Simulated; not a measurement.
# Zn5Ce5TmGa3, PBE: a self-consistent calculation at fixed positions

Program: an electronic-structure code (development build), plane waves with its own PAW datasets. The cell is a stack of two films. It was generated, and needn't be a real material.

## Input

Lengths are in Å, energies in eV and positions fractional. Keys for the starting density, mixing and convergence are left out.

```yaml
crystal:
  lattice:
    - [3.919237, -0.008175, 0.017059]
    - [0.008175, -3.923712, 0.017902]
    - [0.095056, -0.099757, 21.974527]
  atoms:
    - { symbol: Zn, position: [0.477864, 0.727898, 0.033382] }
    - { symbol: Zn, position: [0.47135, 0.701861, 0.189261] }
    - { symbol: Zn, position: [0.471868, 0.704839, 0.335736] }
    - { symbol: Zn, position: [0.482315, 0.712355, 0.481316] }
    - { symbol: Zn, position: [0.448479, 0.694644, 0.627243] }
    - { symbol: Ce, position: [0.94159, 0.204046, 0.113595], spin: 1.0 }
    - { symbol: Ce, position: [0.949648, 0.218589, 0.256891], spin: 1.0 }
    - { symbol: Ce, position: [0.973152, 0.229191, 0.405708], spin: 1.0 }
    - { symbol: Ce, position: [0.952201, 0.186528, 0.555445], spin: 1.0 }
    - { symbol: Ce, position: [0.992807, 0.227356, 0.699249], spin: 1.0 }
    - { symbol: Tm, position: [0.434404, 0.314473, 0.816892], spin: -2.0 }
    - { symbol: Ga, position: [0.429953, 0.834149, 0.919127] }
    - { symbol: Ga, position: [0.921984, 0.836604, 0.813225] }
    - { symbol: Ga, position: [0.92517, 0.305776, 0.912778] }
kpoints:
  mp_grid: { grid: [5, 5, 1], shift: [0.0, 0.5, 0.5] }
magnetization:
  spin_polarized: true
scf:
  occupations: { method: fermi_dirac }
hamiltonian:
  pseudopotentials: { kind: paw }
  xc: pbe
basis:
  ecutwfc: 420
```

## Result

- Free energy: -73735.1791 eV per cell, -5266.7985 eV per atom (its zero depends on the PAW datasets)
- Energy extrapolated to zero smearing: -73734.5186 eV per cell
- Valence electrons: 182
- k-points at the start of the run: 13
- Spin: collinear
- Total spin moment of the cell: about 4.1 μB

Electrons near each atom are the smooth valence density's integral over a sphere (radii in Å: Zn 1.40, Ce 1.40, Tm 1.40, Ga 1.40). The spheres may overlap, only waves up to 11 Å⁻¹ are summed, and the values aren't ionic charges. The spin moments are the program's own, from other spheres that don't overlap.

| Atom | Electrons | Spin moment, μB |
|---|---|---|
| Zn 1 | 11.07 | 0.01 |
| Zn 2 | 11.21 | 0.02 |
| Zn 3 | 11.20 | 0.02 |
| Zn 4 | 11.19 | 0.01 |
| Zn 5 | 11.21 | 0.01 |
| Ce 6 | 9.35 | 1.00 |
| Ce 7 | 9.39 | 0.84 |
| Ce 8 | 9.40 | 0.85 |
| Ce 9 | 9.40 | 0.79 |
| Ce 10 | 9.44 | 0.84 |
| Tm 11 | 21.11 | -1.30 |
| Ga 12 | 12.02 | 0.00 |
| Ga 13 | 12.21 | 0.00 |
| Ga 14 | 11.95 | 0.00 |

Long-wave Fourier components of the smooth valence density, as its integral over the cell times exp(-iG·r), in electrons:

| h k l | d, Å | Re | Im |
|---|---|---|---|
| 0 0 1 | 21.973 | 10.3 | 18.3 |
| 0 0 2 | 10.987 | -9.26 | 22.5 |
| 0 0 3 | 7.324 | -22.9 | 9.05 |
| 0 0 4 | 5.493 | -15.6 | -10.7 |
| 0 0 5 | 4.395 | 8.59 | -11.3 |
| 0 1 0 | 3.924 | -4.92 | 5.83 |
| 1 0 0 | 3.919 | -22.7 | -3.11 |
| 0 1 1 | 3.869 | 16.9 | -1.63 |
| 1 0 1 | 3.864 | -0.79 | 1.67 |
| 0 1 -1 | 3.856 | -12.4 | -3.91 |
| 1 0 -1 | 3.853 | -8.32 | -1.57 |
| 0 1 2 | 3.706 | 11.2 | 14.5 |
| 1 0 2 | 3.701 | -4.82 | -2.64 |
| 0 1 -2 | 3.684 | -6.16 | 15.0 |

This state isn't known to be the ground state. An open f shell has many self-consistent states, and a run often ends in a higher one.
